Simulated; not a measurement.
# Se2CrCu, HSE06: a self-consistent calculation at fixed positions

Program: an electronic-structure code (development build), plane waves with its own PAW datasets. The cell is strained, with displaced atoms. It was generated, and needn't be a real material.

## Input

Lengths are in Å, energies in eV and positions fractional. Keys for the starting density, mixing and convergence are left out.

```yaml
crystal:
  lattice:
    - [3.675886, 0.003997, 0.010671]
    - [-1.834481, 3.205669, 0.004693]
    - [-1.81798, 1.087634, 6.466833]
  atoms:
    - { symbol: Se, position: [0.984326, 0.988633, 0.997915] }
    - { symbol: Se, position: [0.163993, 0.892886, 0.386147] }
    - { symbol: Cr, position: [0.769547, 0.261504, 0.206614], spin: 3.0 }
    - { symbol: Cu, position: [0.238377, 0.728546, 0.778126], spin: 1.0 }
kpoints:
  mp_grid: { grid: [6, 6, 3], shift: [0, 0, 0] }
magnetization:
  spin_polarized: true
scf:
  occupations: { method: cold, width: 0.0816 }
hamiltonian:
  pseudopotentials: { kind: paw }
  xc: hse06
basis:
  ecutwfc: 420
```

## Result

- Free energy: -20942.2895 eV per cell, -5235.5724 eV per atom (its zero depends on the PAW datasets)
- Energy extrapolated to zero smearing: -20942.2896 eV per cell
- Valence electrons: 65
- k-points at the start of the run: 56
- Spin: collinear
- Total spin moment of the cell: about 3.1 μB

Electrons near each atom are the smooth valence density's integral over a sphere (radii in Å: Se 1.40, Cr 1.40, Cu 1.40). The spheres may overlap, only waves up to 11 Å⁻¹ are summed, and the values aren't ionic charges. The spin moments are the program's own, from other spheres that don't overlap.

| Atom | Electrons | Spin moment, μB |
|---|---|---|
| Se 1 | 15.37 | -0.10 |
| Se 2 | 15.33 | -0.18 |
| Cr 3 | 13.53 | 3.05 |
| Cu 4 | 18.36 | -0.03 |

Long-wave Fourier components of the smooth valence density, as its integral over the cell times exp(-iG·r), in electrons:

| h k l | d, Å | Re | Im |
|---|---|---|---|
| 0 0 1 | 6.469 | 10.0 | -3.95 |
| 0 0 2 | 3.234 | -9.56 | 11.7 |
| 0 1 0 | 3.162 | 17.3 | 13.0 |
| 1 0 0 | 3.154 | 19.2 | -13.8 |
| 1 -1 -1 | 3.143 | 14.8 | 13.2 |
| 0 1 1 | 3.051 | -15.1 | -11.1 |
| 1 -1 0 | 3.029 | -14.6 | -9.14 |
| 1 0 -1 | 3.025 | -10.1 | 11.7 |
| 1 0 1 | 2.677 | 22.8 | 4.07 |
| 0 1 -1 | 2.668 | 21.3 | 2.34 |
| 1 -1 -2 | 2.661 | 20.4 | -0.94 |
| 0 1 2 | 2.480 | -2.00 | 3.38 |
| 1 -1 1 | 2.465 | -0.67 | 3.30 |
| 1 0 -2 | 2.456 | -8.44 | 0.46 |

This state isn't known to be the ground state.
